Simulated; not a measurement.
# TiS2Ca, a composed functional: a self-consistent calculation at fixed positions

Program: an electronic-structure code (development build), plane waves with its own PAW datasets. The cell is a known structure type with other elements put in, then strained and with its atoms displaced. It was generated, and needn't be a real material.

## Input

Lengths are in Å, energies in eV and positions fractional. Keys for the starting density, mixing and convergence are left out.

```yaml
crystal:
  lattice:
    - [1.842863, 3.266866, -0.036026]
    - [-1.783673, 3.232692, 0.033823]
    - [-0.124956, -0.002276, 6.419075]
  atoms:
    - { symbol: Ti, position: [0.913361, 0.12503, 0.957321], spin: 1.0 }
    - { symbol: S, position: [0.324133, 0.317604, 0.271044] }
    - { symbol: S, position: [0.556413, 0.699222, 0.766677] }
    - { symbol: Ca, position: [0.961954, 0.157027, 0.54754] }
kpoints:
  mp_grid: { grid: [6, 6, 3], shift: [0, 0, 0] }
magnetization:
  spin_polarized: true
scf:
  occupations: { method: fermi_dirac }
hamiltonian:
  pseudopotentials: { kind: paw }
  xc:
    exchange: hjs_pbesol
    correlation: pbesol
    exx: { coeff: 0.192, omega: 0.249 }
basis:
  ecutwfc: 420
```

## Result

- Free energy: -6060.8275 eV per cell, -1515.2069 eV per atom (its zero depends on the PAW datasets)
- Energy extrapolated to zero smearing: -6060.8213 eV per cell
- Valence electrons: 34
- k-points at the start of the run: 56
- Spin: collinear
- Total spin moment of the cell: about 2.0 μB

Electrons near each atom are the smooth valence density's integral over a sphere (radii in Å: Ti 1.40, S 1.32, Ca 1.40). The spheres may overlap, only waves up to 11 Å⁻¹ are summed, and the values aren't ionic charges. The spin moments are the program's own, from other spheres that don't overlap.

| Atom | Electrons | Spin moment, μB |
|---|---|---|
| Ti 1 | 11.00 | 1.19 |
| S 2 | 5.35 | 0.00 |
| S 3 | 5.83 | -0.01 |
| Ca 4 | 9.01 | 0.06 |

Long-wave Fourier components of the smooth valence density, as its integral over the cell times exp(-iG·r), in electrons:

| h k l | d, Å | Re | Im |
|---|---|---|---|
| 0 0 1 | 6.415 | 1.81 | 5.18 |
| 1 1 0 | 3.249 | 10.0 | -6.79 |
| 0 0 2 | 3.208 | 5.53 | 2.06 |
| 1 0 0 | 3.190 | 8.21 | 3.78 |
| 0 1 0 | 3.140 | 6.49 | -10.2 |
| 1 1 -1 | 2.899 | -3.10 | -3.19 |
| 1 1 1 | 2.899 | 9.13 | 6.01 |
| 1 0 -1 | 2.896 | 5.12 | 0.70 |
| 0 1 1 | 2.859 | 0.14 | 2.47 |
| 1 0 1 | 2.818 | -3.58 | 4.62 |
| 0 1 -1 | 2.784 | 3.52 | -2.31 |
| 1 0 -2 | 2.302 | 10.1 | 4.27 |
| 1 1 -2 | 2.283 | 9.04 | -3.92 |
| 1 1 2 | 2.283 | 7.29 | -2.31 |

This state isn't known to be the ground state.
